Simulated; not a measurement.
# Os2Ca2Se2O2, PBE: a self-consistent calculation at fixed positions

Program: an electronic-structure code (development build), plane waves with its own PAW datasets. The cell is a known structure type with other elements put in, then strained and with its atoms displaced. It was generated, and needn't be a real material.

## Input

Lengths are in Å, energies in eV and positions fractional. Keys for the starting density, mixing and convergence are left out.

```yaml
crystal:
  lattice:
    - [1.925265, 3.336015, 0.011898]
    - [-1.985856, 3.370997, 0.025807]
    - [-0.042074, 0.065849, 11.522995]
  atoms:
    - { symbol: Os, position: [0.046269, 0.918379, 0.432042] }
    - { symbol: Os, position: [0.992398, 0.990949, 0.947455] }
    - { symbol: Ca, position: [0.403556, 0.261977, 0.711142] }
    - { symbol: Ca, position: [0.647776, 0.643601, 0.224121] }
    - { symbol: Se, position: [0.655278, 0.704208, 0.539006] }
    - { symbol: Se, position: [0.380734, 0.325056, 0.015255] }
    - { symbol: O, position: [0.006105, 0.958635, 0.286056] }
    - { symbol: O, position: [0.980012, 0.98109, 0.787764] }
kpoints:
  mp_grid: { grid: [5, 5, 2], shift: [0.5, 0.5, 0.5] }
magnetization:
  spin_polarized: false
scf:
  occupations: { method: gaussian, width: 0.1694 }
  lower_state_search: "off"
hamiltonian:
  pseudopotentials: { kind: paw }
  xc: pbe
basis:
  ecutwfc: 420
```

## Result

- Free energy: -38476.1710 eV per cell, -4809.5214 eV per atom (its zero depends on the PAW datasets)
- Energy extrapolated to zero smearing: -38476.1408 eV per cell
- Valence electrons: 96
- k-points at the start of the run: 25
- Spin: not polarised

Electrons near each atom are the smooth valence density's integral over a sphere (radii in Å: Os 1.40, Ca 1.40, Se 1.40, O 0.95). The spheres may overlap, only waves up to 11 Å⁻¹ are summed, and the values aren't ionic charges.

| Atom | Electrons |
|---|---|
| Os 1 | 15.53 |
| Os 2 | 15.37 |
| Ca 3 | 8.59 |
| Ca 4 | 8.53 |
| Se 5 | 15.33 |
| Se 6 | 15.58 |
| O 7 | 5.92 |
| O 8 | 5.76 |

Long-wave Fourier components of the smooth valence density, as its integral over the cell times exp(-iG·r), in electrons:

| h k l | d, Å | Re | Im |
|---|---|---|---|
| 0 0 1 | 11.522 | 0.22 | 0.75 |
| 0 0 2 | 5.761 | 21.3 | 7.65 |
| 0 0 3 | 3.841 | 6.90 | 4.36 |
| 0 1 0 | 3.405 | 15.4 | 6.85 |
| 1 1 0 | 3.353 | 13.8 | 7.05 |
| 1 0 0 | 3.352 | 5.42 | 1.19 |
| 0 1 1 | 3.276 | 8.51 | -19.7 |
| 0 1 -1 | 3.255 | -10.1 | -25.2 |
| 1 1 1 | 3.229 | -2.04 | 12.5 |
| 1 0 -1 | 3.219 | -3.51 | -9.29 |
| 1 0 1 | 3.218 | 2.21 | -14.7 |
| 1 1 -1 | 3.210 | 12.0 | 19.9 |
| 0 1 2 | 2.946 | -2.04 | 20.8 |
| 0 1 -2 | 2.916 | 2.84 | -16.3 |

This state isn't known to be the ground state.
